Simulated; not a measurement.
# La2Ni2Si2, a composed functional: a self-consistent calculation at fixed positions

Program: an electronic-structure code (development build), plane waves with its own PAW datasets. The cell is a known structure type with other elements put in, at an estimated volume. It was generated, and needn't be a real material.

## Input

Lengths are in Å, energies in eV and positions fractional. Keys for the starting density, mixing and convergence are left out.

```yaml
crystal:
  lattice:
    - [4.198832, 0.0, 0.0]
    - [-2.099416, 3.636297, 0.0]
    - [0.0, 0.0, 8.027497]
  atoms:
    - { symbol: La, position: [0.0, 0.0, 0.0] }
    - { symbol: La, position: [0.0, 0.0, 0.5] }
    - { symbol: Ni, position: [0.3333, 0.6667, 0.25] }
    - { symbol: Ni, position: [0.6666, 0.3333, 0.75] }
    - { symbol: Si, position: [0.3333, 0.6667, 0.75] }
    - { symbol: Si, position: [0.6666, 0.3333, 0.25] }
kpoints:
  mp_grid: { grid: [5, 5, 3], shift: [0.0, 0.0, 0.0] }
magnetization:
  spin_polarized: false
scf:
  occupations: { method: fermi_dirac }
  lower_state_search: "off"
hamiltonian:
  pseudopotentials: { kind: paw }
  xc:
    exchange: { pbe: { weight: 1.0, kappa: 0.544, mu: 0.2749 } }
    correlation: lda
basis:
  ecutwfc: 420
```

## Result

- Free energy: -25797.9821 eV per cell, -4299.6637 eV per atom (its zero depends on the PAW datasets)
- Energy extrapolated to zero smearing: -25797.8694 eV per cell
- Valence electrons: 66
- k-points at the start of the run: 18
- Spin: not polarised

Electrons near each atom are the smooth valence density's integral over a sphere (radii in Å: La 1.40, Ni 1.38, Si 1.40). The spheres may overlap, only waves up to 11 Å⁻¹ are summed, and the values aren't ionic charges.

| Atom | Electrons |
|---|---|
| La 1 | 8.30 |
| La 2 | 8.30 |
| Ni 3 | 17.74 |
| Ni 4 | 17.74 |
| Si 5 | 3.54 |
| Si 6 | 3.54 |

Long-wave Fourier components of the smooth valence density, as the integral over the cell of the density times exp(-iG·r), in electrons:

| h k l | d, Å | Re | Im |
|---|---|---|---|
| 0 0 2 | 4.014 | -22.8 | 0.00 |
| 0 1 0 | 3.636 | -5.90 | 0.00 |
| 1 0 0 | 3.636 | -5.91 | -0.01 |
| 1 -1 0 | 3.636 | -5.91 | -0.01 |
| 0 1 1 | 3.312 | 22.2 | 0.00 |
| 0 1 -1 | 3.312 | -22.2 | 0.00 |
| 1 0 1 | 3.312 | -22.2 | -0.01 |
| 1 0 -1 | 3.312 | 22.2 | 0.01 |
| 1 -1 1 | 3.312 | 22.2 | 0.01 |
| 1 -1 -1 | 3.312 | -22.2 | -0.01 |
| 0 1 2 | 2.695 | 20.3 | 0.00 |
| 0 1 -2 | 2.695 | 20.3 | 0.00 |
| 1 0 2 | 2.695 | 20.3 | 0.00 |
| 1 0 -2 | 2.695 | 20.3 | 0.00 |

This state isn't known to be the ground state. Spin polarisation was switched off, and a magnetic state may lie much lower.
